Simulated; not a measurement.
# O6V2Si2, r2SCAN: a self-consistent calculation at fixed positions

Program: an electronic-structure code (development build), plane waves with its own PAW datasets. The cell is a known structure type with other elements put in, at an estimated volume. It was generated, and needn't be a real material.

## Input

Lengths are in Å, energies in eV and positions fractional. Keys for the starting density, mixing and convergence are left out.

```yaml
crystal:
  lattice:
    - [2.444394, 4.23381, 0.0]
    - [-2.444394, 4.23381, 0.0]
    - [-2.444394, 1.411266, 5.11726]
  atoms:
    - { symbol: O, position: [0.9497, 0.5, 0.75] }
    - { symbol: O, position: [0.5503, 0.1997, 0.75] }
    - { symbol: O, position: [0.25, 0.8003, 0.75] }
    - { symbol: O, position: [0.0503, 0.5, 0.25] }
    - { symbol: O, position: [0.4497, 0.8003, 0.25] }
    - { symbol: O, position: [0.75, 0.1997, 0.25] }
    - { symbol: V, position: [0.0, 0.0, 0.0] }
    - { symbol: V, position: [0.5, 0.0, 0.5] }
    - { symbol: Si, position: [0.25, 0.5, 0.75] }
    - { symbol: Si, position: [0.75, 0.5, 0.25] }
kpoints:
  mp_grid: { grid: [5, 5, 4], shift: [0.0, 0.5, 0.5] }
magnetization:
  spin_polarized: false
scf:
  occupations: { method: fermi_dirac, width: 0.016 }
  lower_state_search: "off"
hamiltonian:
  pseudopotentials: { kind: paw }
  xc: r2scan
basis:
  ecutwfc: 500
```

## Result

- Free energy: -10524.9440 eV per cell, -1052.4944 eV per atom (its zero depends on the PAW datasets)
- Energy extrapolated to zero smearing: -10524.9353 eV per cell
- Valence electrons: 70
- k-points at the start of the run: 30
- Spin: not polarised

Electrons near each atom are the smooth valence density's integral over a sphere (radii in Å: O 0.95, V 1.40, Si 1.40). The spheres may overlap, only waves up to 11 Å⁻¹ are summed, and the values aren't ionic charges.

| Atom | Electrons |
|---|---|
| O 1 | 5.99 |
| O 2 | 5.99 |
| O 3 | 5.99 |
| O 4 | 5.99 |
| O 5 | 5.99 |
| O 6 | 5.99 |
| V 7 | 12.23 |
| V 8 | 12.23 |
| Si 9 | 8.57 |
| Si 10 | 8.57 |

Long-wave Fourier components of the smooth valence density, as its integral over the cell times exp(-iG·r), in electrons:

| h k l | d, Å | Re | Im |
|---|---|---|---|
| 0 1 0 | 3.707 | 12.1 | 0.00 |
| 1 0 -1 | 3.707 | 12.1 | 0.00 |
| 1 1 1 | 3.707 | 12.1 | 0.00 |
| 1 1 -1 | 2.844 | 21.2 | 0.00 |
| 0 1 2 | 2.844 | 21.2 | 0.00 |
| 1 0 1 | 2.844 | 21.2 | 0.00 |
| 0 0 2 | 2.559 | -10.8 | 0.00 |
| 1 2 1 | 2.444 | 3.77 | 0.00 |
| 1 -1 -1 | 2.444 | 3.77 | 0.00 |
| 2 1 0 | 2.444 | 3.77 | 0.00 |
| 1 2 0 | 2.206 | 17.3 | 0.00 |
| 1 -1 0 | 2.206 | -17.3 | 0.00 |
| 1 -1 -2 | 2.206 | 17.3 | 0.00 |
| 1 2 2 | 2.206 | -17.3 | 0.00 |

This state isn't known to be the ground state.
